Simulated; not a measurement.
# Ag8Eu4, PBE: a self-consistent calculation at fixed positions

Program: an electronic-structure code (development build), plane waves with its own PAW datasets. The cell matches entry 1509794 of the Crystallography Open Database, at 1.015 times its volume per atom.

## Input

Lengths are in Å, energies in eV and positions fractional. Keys for the starting density, mixing and convergence are left out.

```yaml
crystal:
  lattice:
    - [-2.40458246, 3.78602388, 4.12824345]
    - [2.40458246, -3.78602388, 4.12824345]
    - [4.80916492, 7.57204775, -8.2564869]
  atoms:
    - { symbol: Ag, position: [0.23, 0.17, 0.03] }
    - { symbol: Ag, position: [0.23, 0.17, 0.53] }
    - { symbol: Ag, position: [0.61, 0.17, 0.22] }
    - { symbol: Ag, position: [0.61, 0.17, 0.72] }
    - { symbol: Ag, position: [0.77, 0.83, 0.47] }
    - { symbol: Ag, position: [0.77, 0.83, 0.97] }
    - { symbol: Ag, position: [0.39, 0.83, 0.28] }
    - { symbol: Ag, position: [0.39, 0.83, 0.78] }
    - { symbol: Eu, position: [0.79, 0.54, 0.125] }
    - { symbol: Eu, position: [0.79, 0.54, 0.625] }
    - { symbol: Eu, position: [0.21, 0.46, 0.375] }
    - { symbol: Eu, position: [0.21, 0.46, 0.875] }
kpoints:
  mp_grid: { grid: [3, 4, 3], shift: [0.5, 0.5, 0.5] }
magnetization:
  spin_polarized: true
scf:
  occupations: { method: fermi_dirac }
hamiltonian:
  pseudopotentials: { kind: paw }
  xc: pbe
basis:
  ecutwfc: 420
```

## Result

- Free energy: -95794.2825 eV per cell, -7982.8569 eV per atom (its zero depends on the PAW datasets)
- Energy extrapolated to zero smearing: -95794.1098 eV per cell
- Valence electrons: 220
- k-points at the start of the run: 18
- Spin: collinear

Electrons near each atom are the smooth valence density's integral over a sphere (radii in Å: Ag 1.40, Eu 1.40). The spheres may overlap, only waves up to 11 Å⁻¹ are summed, and the values aren't ionic charges. The spin moments are the program's own, from other spheres that don't overlap.

| Atom | Electrons | Spin moment, μB |
|---|---|---|
| Ag 1 | 18.09 | 0.00 |
| Ag 2 | 18.09 | 0.00 |
| Ag 3 | 18.09 | 0.00 |
| Ag 4 | 18.09 | 0.00 |
| Ag 5 | 18.09 | 0.00 |
| Ag 6 | 18.09 | 0.00 |
| Ag 7 | 18.09 | 0.00 |
| Ag 8 | 18.09 | 0.00 |
| Eu 9 | 14.74 | 6.80 |
| Eu 10 | 14.74 | 6.80 |
| Eu 11 | 14.74 | 6.80 |
| Eu 12 | 14.74 | 6.80 |

Long-wave Fourier components of the smooth valence density, as its integral over the cell times exp(-iG·r), in electrons:

| h k l | d, Å | Re | Im |
|---|---|---|---|
| 0 1 -2 | 5.581 | 29.4 | 0.00 |
| 1 0 0 | 5.581 | -29.3 | 0.00 |
| 0 1 0 | 4.156 | 11.4 | 0.00 |
| 1 0 -2 | 4.156 | 11.4 | 0.00 |
| 1 1 -2 | 4.128 | -22.4 | 0.00 |
| 1 -1 2 | 3.786 | 38.9 | 0.00 |
| 0 2 -2 | 2.894 | 48.6 | 0.00 |
| 2 0 -2 | 2.894 | -48.6 | 0.00 |
| 1 1 0 | 2.894 | -48.6 | 0.00 |
| 1 1 -4 | 2.894 | 48.6 | 0.00 |
| 1 -2 2 | 2.799 | 69.0 | 0.00 |
| 2 -1 0 | 2.799 | 69.0 | 0.00 |
| 0 1 -4 | 2.799 | 69.0 | 0.00 |
| 1 0 2 | 2.799 | 69.0 | 0.00 |

This state isn't known to be the ground state.
